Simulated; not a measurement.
# V2F4, HSE06: a self-consistent calculation at fixed positions

Program: an electronic-structure code (development build), plane waves with its own PAW datasets. The cell is a known structure type with other elements put in, at an estimated volume. It was generated, and needn't be a real material.

## Input

Lengths are in Å, energies in eV and positions fractional. Keys for the starting density, mixing and convergence are left out.

```yaml
crystal:
  lattice:
    - [4.682026, 0.0, 0.0]
    - [0.0, 4.682026, 0.0]
    - [0.0, 0.0, 3.119261]
  atoms:
    - { symbol: V, position: [0.0, 0.0, 0.0], spin: 2.0 }
    - { symbol: V, position: [0.5, 0.5, 0.5], spin: -2.0 }
    - { symbol: F, position: [0.303, 0.303, 0.0] }
    - { symbol: F, position: [0.197, 0.803, 0.5] }
    - { symbol: F, position: [0.697, 0.697, 0.0] }
    - { symbol: F, position: [0.803, 0.197, 0.5] }
kpoints:
  mp_grid: { grid: [4, 4, 6], shift: [0, 0, 0] }
magnetization:
  spin_polarized: true
scf:
  occupations: { method: fermi_dirac }
hamiltonian:
  pseudopotentials: { kind: paw }
  xc: hse06
basis:
  ecutwfc: 420
```

## Result

- Free energy: -9061.9170 eV per cell, -1510.3195 eV per atom (its zero depends on the PAW datasets)
- Energy extrapolated to zero smearing: -9061.9170 eV per cell
- Valence electrons: 54
- k-points at the start of the run: 28
- Spin: collinear
- Total spin moment of the cell: about 0.0 μB

Electrons near each atom are the smooth valence density's integral over a sphere (radii in Å: V 1.40, F 0.96). The spheres may overlap, only waves up to 11 Å⁻¹ are summed, and the values aren't ionic charges. The spin moments are the program's own, from other spheres that don't overlap.

| Atom | Electrons | Spin moment, μB |
|---|---|---|
| V 1 | 12.58 | 2.21 |
| V 2 | 12.58 | -2.21 |
| F 3 | 6.83 | -0.01 |
| F 4 | 6.83 | 0.01 |
| F 5 | 6.83 | -0.01 |
| F 6 | 6.83 | 0.01 |

Long-wave Fourier components of the smooth valence density, as its integral over the cell times exp(-iG·r), in electrons:

| h k l | d, Å | Re | Im |
|---|---|---|---|
| 1 1 0 | 3.311 | 20.3 | 0.00 |
| 1 -1 0 | 3.311 | 20.3 | 0.00 |
| 0 1 1 | 2.596 | 8.56 | 0.00 |
| 0 1 -1 | 2.596 | 8.56 | 0.00 |
| 1 0 1 | 2.596 | 8.56 | 0.00 |
| 1 0 -1 | 2.596 | 8.56 | 0.00 |
| 0 2 0 | 2.341 | -0.79 | 0.00 |
| 2 0 0 | 2.341 | -0.79 | 0.00 |
| 1 1 1 | 2.270 | -16.3 | 0.00 |
| 1 1 -1 | 2.270 | -16.3 | 0.00 |
| 1 -1 1 | 2.270 | 16.3 | 0.00 |
| 1 -1 -1 | 2.270 | 16.3 | 0.00 |
| 1 2 0 | 2.094 | 9.85 | 0.00 |
| 1 -2 0 | 2.094 | -9.85 | 0.00 |

This state isn't known to be the ground state. A hybrid can settle in a wrong state on a partly filled d or f shell, so these values are doubtful.
